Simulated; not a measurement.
# Cl8Ag2Sn2, r2SCAN with spin-orbit coupling: a self-consistent calculation at fixed positions

Program: an electronic-structure code (development build), plane waves with its own PAW datasets. The cell is a known structure type with other elements put in, then strained and with its atoms displaced. It was generated, and needn't be a real material.

## Input

Lengths are in Å, energies in eV and positions fractional. Keys for the starting density, mixing and convergence are left out.

```yaml
crystal:
  lattice:
    - [-0.054453, 4.173418, -0.031424]
    - [3.099245, -2.169715, 5.562205]
    - [10.305338, 1.99414, -5.668291]
  atoms:
    - { symbol: Cl, position: [0.271672, 0.125412, 0.167211] }
    - { symbol: Cl, position: [0.821524, 0.397937, 0.354161] }
    - { symbol: Cl, position: [0.67433, 0.864993, 0.876022] }
    - { symbol: Cl, position: [0.114584, 0.619395, 0.637871] }
    - { symbol: Cl, position: [0.280846, 0.352732, 0.916031] }
    - { symbol: Cl, position: [0.277543, 0.171342, 0.596298] }
    - { symbol: Cl, position: [0.769448, 0.666115, 0.098407] }
    - { symbol: Cl, position: [0.660604, 0.853257, 0.408203] }
    - { symbol: Ag, position: [0.729959, 0.224633, 0.749755] }
    - { symbol: Ag, position: [0.295734, 0.745269, 0.266473] }
    - { symbol: Sn, position: [0.028143, 0.983877, 0.010129] }
    - { symbol: Sn, position: [0.49547, 0.46045, 0.489843] }
kpoints:
  mp_grid: { grid: [5, 3, 2], shift: [0.5, 0.0, 0.0] }
magnetization:
  noncollinear: true
  spin_orbit: true
scf:
  occupations: { method: cold, width: 0.1381 }
hamiltonian:
  pseudopotentials: { kind: paw_fr }
  xc: r2scan
basis:
  ecutwfc: 500
```

## Result

- Free energy: -35920.4169 eV per cell, -2993.3681 eV per atom (its zero depends on the PAW datasets)
- Energy extrapolated to zero smearing: -35920.4058 eV per cell
- Valence electrons: 122
- k-points at the start of the run: 16
- Spin: spinor wavefunctions, with every site's spin moment under 0.01 μB

Electrons near each atom are the smooth valence density's integral over a sphere (radii in Å: Cl 1.28, Ag 1.40, Sn 1.40). The spheres may overlap, only waves up to 11 Å⁻¹ are summed, and the values aren't ionic charges.

| Atom | Electrons |
|---|---|
| Cl 1 | 6.28 |
| Cl 2 | 6.47 |
| Cl 3 | 6.27 |
| Cl 4 | 6.18 |
| Cl 5 | 6.18 |
| Cl 6 | 6.34 |
| Cl 7 | 6.31 |
| Cl 8 | 6.25 |
| Ag 9 | 17.79 |
| Ag 10 | 17.93 |
| Sn 11 | 12.41 |
| Sn 12 | 12.57 |

Long-wave Fourier components of the smooth valence density, as its integral over the cell times exp(-iG·r), in electrons:

| h k l | d, Å | Re | Im |
|---|---|---|---|
| 0 0 1 | 11.776 | -2.14 | -3.22 |
| 0 1 0 | 6.339 | 1.31 | -0.74 |
| 0 0 2 | 5.888 | -6.26 | 3.60 |
| 0 1 1 | 5.593 | 53.2 | 5.25 |
| 0 1 -1 | 5.570 | -9.15 | 0.90 |
| 0 1 2 | 4.325 | -5.63 | -2.00 |
| 0 1 -2 | 4.303 | 1.35 | 2.49 |
| 1 -1 0 | 3.948 | -0.82 | -0.65 |
| 1 -1 1 | 3.927 | 9.11 | -2.86 |
| 0 0 3 | 3.925 | 5.51 | -0.21 |
| 1 0 0 | 3.887 | -6.99 | -1.58 |
| 1 0 1 | 3.871 | -3.46 | 2.93 |
| 1 -1 -1 | 3.583 | 13.5 | 2.01 |
| 1 -1 2 | 3.536 | 33.4 | -10.5 |

A later search on this cell and these settings reached a lower state, so the state above isn't the ground state.
